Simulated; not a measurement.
# HgO, PBE: a self-consistent calculation at fixed positions

Program: an electronic-structure code (development build), plane waves with its own PAW datasets. The cell is a known structure type with other elements put in, then strained and with its atoms displaced. It was generated, and needn't be a real material.

## Input

Lengths are in Å, energies in eV and positions fractional. Keys for the starting density, mixing and convergence are left out.

```yaml
crystal:
  lattice:
    - [0.002687, 2.41286, 2.430703]
    - [2.418377, 0.002, 2.431391]
    - [2.422633, 2.417803, -0.002256]
  atoms:
    - { symbol: Hg, position: [0.999393, 0.934395, 0.001242] }
    - { symbol: O, position: [0.45646, 0.567441, 0.424872] }
kpoints:
  mp_grid: { grid: [6, 6, 6], shift: [0.5, 0.0, 0.5] }
magnetization:
  spin_polarized: false
scf:
  occupations: { method: fermi_dirac }
  lower_state_search: "off"
hamiltonian:
  pseudopotentials: { kind: paw }
  xc: pbe
basis:
  ecutwfc: 420
```

## Result

- Free energy: -14378.4415 eV per cell, -7189.2207 eV per atom (its zero depends on the PAW datasets)
- Energy extrapolated to zero smearing: -14378.4340 eV per cell
- Valence electrons: 26
- k-points at the start of the run: 108
- Spin: not polarised

Electrons near each atom are the smooth valence density's integral over a sphere (radii in Å: Hg 1.40, O 0.95). The spheres may overlap, only waves up to 11 Å⁻¹ are summed, and the values aren't ionic charges.

| Atom | Electrons |
|---|---|
| Hg 1 | 18.56 |
| O 2 | 5.54 |

Long-wave Fourier components of the smooth valence density, as its integral over the cell times exp(-iG·r), in electrons:

| h k l | d, Å | Re | Im |
|---|---|---|---|
| 0 0 1 | 2.801 | 8.00 | -2.00 |
| 1 1 1 | 2.797 | 6.78 | 3.32 |
| 0 1 0 | 2.794 | 6.93 | 6.41 |
| 1 0 0 | 2.793 | 7.67 | -1.09 |
| 1 1 0 | 2.432 | 13.0 | 3.58 |
| 0 1 1 | 2.419 | 13.0 | 4.18 |
| 1 0 1 | 2.414 | 12.9 | 2.47 |
| 1 0 -1 | 1.716 | 8.20 | -0.39 |
| 1 2 1 | 1.715 | 6.33 | 4.11 |
| 0 1 -1 | 1.714 | 6.86 | 0.63 |
| 2 1 1 | 1.712 | 7.35 | 3.67 |
| 1 1 2 | 1.711 | 7.07 | 3.95 |
| 1 -1 0 | 1.706 | 7.14 | -0.87 |
| 1 1 -1 | 1.466 | 2.36 | 2.65 |

This state isn't known to be the ground state.
